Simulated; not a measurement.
# Rh4O2, a composed functional: a self-consistent calculation at fixed positions

Program: an electronic-structure code (development build), plane waves with its own PAW datasets. The cell is a known structure type with other elements put in, at an estimated volume. It was generated, and needn't be a real material.

## Input

Lengths are in Å, energies in eV and positions fractional. Keys for the starting density, mixing and convergence are left out.

```yaml
crystal:
  lattice:
    - [4.23485522, 0.0, 0.0]
    - [0.0, 4.23485522, 0.0]
    - [0.0, 0.0, 4.23485522]
  atoms:
    - { symbol: Rh, position: [0.25, 0.25, 0.25] }
    - { symbol: Rh, position: [0.25, 0.75, 0.75] }
    - { symbol: Rh, position: [0.75, 0.75, 0.25] }
    - { symbol: Rh, position: [0.75, 0.25, 0.75] }
    - { symbol: O, position: [0.0, 0.0, 0.0] }
    - { symbol: O, position: [0.5, 0.5, 0.5] }
kpoints:
  mp_grid: { grid: [4, 4, 4], shift: [0.5, 0.5, 0.5] }
magnetization:
  spin_polarized: false
scf:
  occupations: { method: fermi_dirac }
  lower_state_search: "off"
hamiltonian:
  pseudopotentials: { kind: paw }
  xc:
    exchange: { pbe: { weight: 1.0, kappa: 0.477, mu: 0.1927 } }
    correlation: lyp
basis:
  ecutwfc: 420
```

## Result

- Free energy: -26614.7934 eV per cell, -4435.7989 eV per atom (its zero depends on the PAW datasets)
- Energy extrapolated to zero smearing: -26614.6491 eV per cell
- Valence electrons: 80
- k-points at the start of the run: 4
- Spin: not polarised

Electrons near each atom are the smooth valence density's integral over a sphere (radii in Å: Rh 1.40, O 0.95). The spheres may overlap, only waves up to 11 Å⁻¹ are summed, and the values aren't ionic charges.

| Atom | Electrons |
|---|---|
| Rh 1 | 16.84 |
| Rh 2 | 16.84 |
| Rh 3 | 16.84 |
| Rh 4 | 16.84 |
| O 5 | 6.11 |
| O 6 | 6.11 |

Long-wave Fourier components of the smooth valence density, as its integral over the cell times exp(-iG·r), in electrons:

| h k l | d, Å | Re | Im |
|---|---|---|---|
| 0 1 1 | 2.994 | 8.50 | 0.00 |
| 0 1 -1 | 2.994 | 8.50 | 0.00 |
| 1 0 1 | 2.994 | 8.50 | 0.00 |
| 1 0 -1 | 2.994 | 8.50 | 0.00 |
| 1 1 0 | 2.994 | 8.50 | 0.00 |
| 1 -1 0 | 2.994 | 8.50 | 0.00 |
| 1 1 1 | 2.445 | 0.00 | 35.0 |
| 1 1 -1 | 2.445 | 0.00 | -35.0 |
| 1 -1 1 | 2.445 | 0.00 | -35.0 |
| 1 -1 -1 | 2.445 | 0.00 | 35.0 |
| 0 0 2 | 2.117 | -22.7 | 0.00 |
| 0 2 0 | 2.117 | -22.7 | 0.00 |
| 2 0 0 | 2.117 | -22.7 | 0.00 |
| 1 1 2 | 1.729 | 4.94 | 0.00 |

This state isn't known to be the ground state.
